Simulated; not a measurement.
# Eu4Ge4Mg4, PBE: a self-consistent calculation at fixed positions

Program: an electronic-structure code (development build), plane waves with its own PAW datasets. The cell is a known structure type with other elements put in, then strained and with its atoms displaced. It was generated, and needn't be a real material.

## Input

Lengths are in Å, energies in eV and positions fractional. Keys for the starting density, mixing and convergence are left out.

```yaml
crystal:
  lattice:
    - [7.914731, 0.062146, -0.010438]
    - [0.037294, 4.818138, 0.024956]
    - [-0.011297, 0.04501, 8.581259]
  atoms:
    - { symbol: Eu, position: [0.008087, 0.249632, 0.690525] }
    - { symbol: Eu, position: [0.489172, 0.748261, 0.189297] }
    - { symbol: Eu, position: [0.512718, 0.242755, 0.811918] }
    - { symbol: Eu, position: [0.982842, 0.754326, 0.297036] }
    - { symbol: Ge, position: [0.284424, 0.253039, 0.390962] }
    - { symbol: Ge, position: [0.222259, 0.74627, 0.891179] }
    - { symbol: Ge, position: [0.776817, 0.255824, 0.10638] }
    - { symbol: Ge, position: [0.727549, 0.74231, 0.606419] }
    - { symbol: Mg, position: [0.158433, 0.238629, 0.070526] }
    - { symbol: Mg, position: [0.342373, 0.749246, 0.565455] }
    - { symbol: Mg, position: [0.658379, 0.243604, 0.436774] }
    - { symbol: Mg, position: [0.853877, 0.743583, 0.930585] }
kpoints:
  mp_grid: { grid: [3, 4, 2], shift: [0.0, 0.0, 0.5] }
magnetization:
  spin_polarized: false
scf:
  occupations: { method: fermi_dirac }
  lower_state_search: "off"
hamiltonian:
  pseudopotentials: { kind: paw }
  xc: pbe
basis:
  ecutwfc: 420
```

## Result

- Free energy: -59920.3288 eV per cell, -4993.3607 eV per atom (its zero depends on the PAW datasets)
- Energy extrapolated to zero smearing: -59918.4745 eV per cell
- Valence electrons: 164
- k-points at the start of the run: 12
- Spin: not polarised

Electrons near each atom are the smooth valence density's integral over a sphere (radii in Å: Eu 1.40, Ge 1.40, Mg 1.40). The spheres may overlap, only waves up to 11 Å⁻¹ are summed, and the values aren't ionic charges.

| Atom | Electrons |
|---|---|
| Eu 1 | 14.65 |
| Eu 2 | 14.64 |
| Eu 3 | 14.64 |
| Eu 4 | 14.66 |
| Ge 5 | 12.80 |
| Ge 6 | 12.80 |
| Ge 7 | 12.81 |
| Ge 8 | 12.80 |
| Mg 9 | 8.85 |
| Mg 10 | 8.82 |
| Mg 11 | 8.83 |
| Mg 12 | 8.85 |

Long-wave Fourier components of the smooth valence density, as its integral over the cell times exp(-iG·r), in electrons:

| h k l | d, Å | Re | Im |
|---|---|---|---|
| 0 0 1 | 8.581 | 1.22 | -0.40 |
| 1 0 0 | 7.914 | 0.34 | 0.85 |
| 1 0 -1 | 5.825 | 5.18 | -1.21 |
| 1 0 1 | 5.810 | 4.94 | -0.08 |
| 0 1 0 | 4.817 | -0.13 | 0.02 |
| 0 0 2 | 4.290 | -5.55 | -1.46 |
| 0 1 1 | 4.220 | 3.99 | 0.39 |
| 0 1 -1 | 4.182 | -3.74 | 0.98 |
| 1 1 0 | 4.144 | 0.18 | 0.48 |
| 1 -1 0 | 4.087 | -0.36 | -2.14 |
| 2 0 0 | 3.957 | -6.99 | 2.96 |
| 1 0 -2 | 3.776 | -22.3 | 1.85 |
| 1 0 2 | 3.768 | 19.0 | -1.84 |
| 1 1 1 | 3.743 | 11.2 | 0.28 |

This state isn't known to be the ground state.
